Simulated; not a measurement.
# SRb2, PBE: a self-consistent calculation at fixed positions

Program: an electronic-structure code (development build), plane waves with its own PAW datasets. The cell is a known structure type with other elements put in, at an estimated volume. It was generated, and needn't be a real material.

## Input

Lengths are in Å, energies in eV and positions fractional. Keys for the starting density, mixing and convergence are left out.

```yaml
crystal:
  lattice:
    - [0.0, 3.993763, 3.993763]
    - [3.993763, 0.0, 3.993763]
    - [3.993763, 3.993763, 0.0]
  atoms:
    - { symbol: S, position: [0.0, 0.0, 0.0] }
    - { symbol: Rb, position: [0.25, 0.25, 0.25] }
    - { symbol: Rb, position: [0.75, 0.75, 0.75] }
kpoints:
  mp_grid: { grid: [4, 4, 4], shift: [0.0, 0.0, 0.0] }
magnetization:
  spin_polarized: false
scf:
  occupations: { method: fermi_dirac }
  lower_state_search: "off"
hamiltonian:
  pseudopotentials: { kind: paw }
  xc: pbe
basis:
  ecutwfc: 420
```

## Result

- Free energy: -7439.7896 eV per cell, -2479.9299 eV per atom (its zero depends on the PAW datasets)
- Energy extrapolated to zero smearing: -7439.7896 eV per cell
- Valence electrons: 24
- k-points at the start of the run: 8
- Spin: not polarised

Electrons near each atom are the smooth valence density's integral over a sphere (radii in Å: S 1.32, Rb 1.40). The spheres may overlap, only waves up to 11 Å⁻¹ are summed, and the values aren't ionic charges.

| Atom | Electrons |
|---|---|
| S 1 | 5.20 |
| Rb 2 | 7.46 |
| Rb 3 | 7.46 |

Long-wave Fourier components of the smooth valence density, as its integral over the cell times exp(-iG·r), in electrons:

| h k l | d, Å | Re | Im |
|---|---|---|---|
| 0 0 1 | 4.612 | 4.66 | 0.00 |
| 0 1 0 | 4.612 | 4.66 | 0.00 |
| 1 0 0 | 4.612 | 4.66 | 0.00 |
| 1 1 1 | 4.612 | 4.66 | 0.00 |
| 0 1 1 | 3.994 | -7.16 | 0.00 |
| 1 0 1 | 3.994 | -7.16 | 0.00 |
| 1 1 0 | 3.994 | -7.16 | 0.00 |
| 0 1 -1 | 2.824 | 9.99 | 0.00 |
| 1 0 -1 | 2.824 | 9.99 | 0.00 |
| 1 1 2 | 2.824 | 9.99 | 0.00 |
| 1 2 1 | 2.824 | 9.99 | 0.00 |
| 1 -1 0 | 2.824 | 9.99 | 0.00 |
| 2 1 1 | 2.824 | 9.99 | 0.00 |
| 0 1 2 | 2.408 | 1.47 | 0.00 |

This state isn't known to be the ground state.
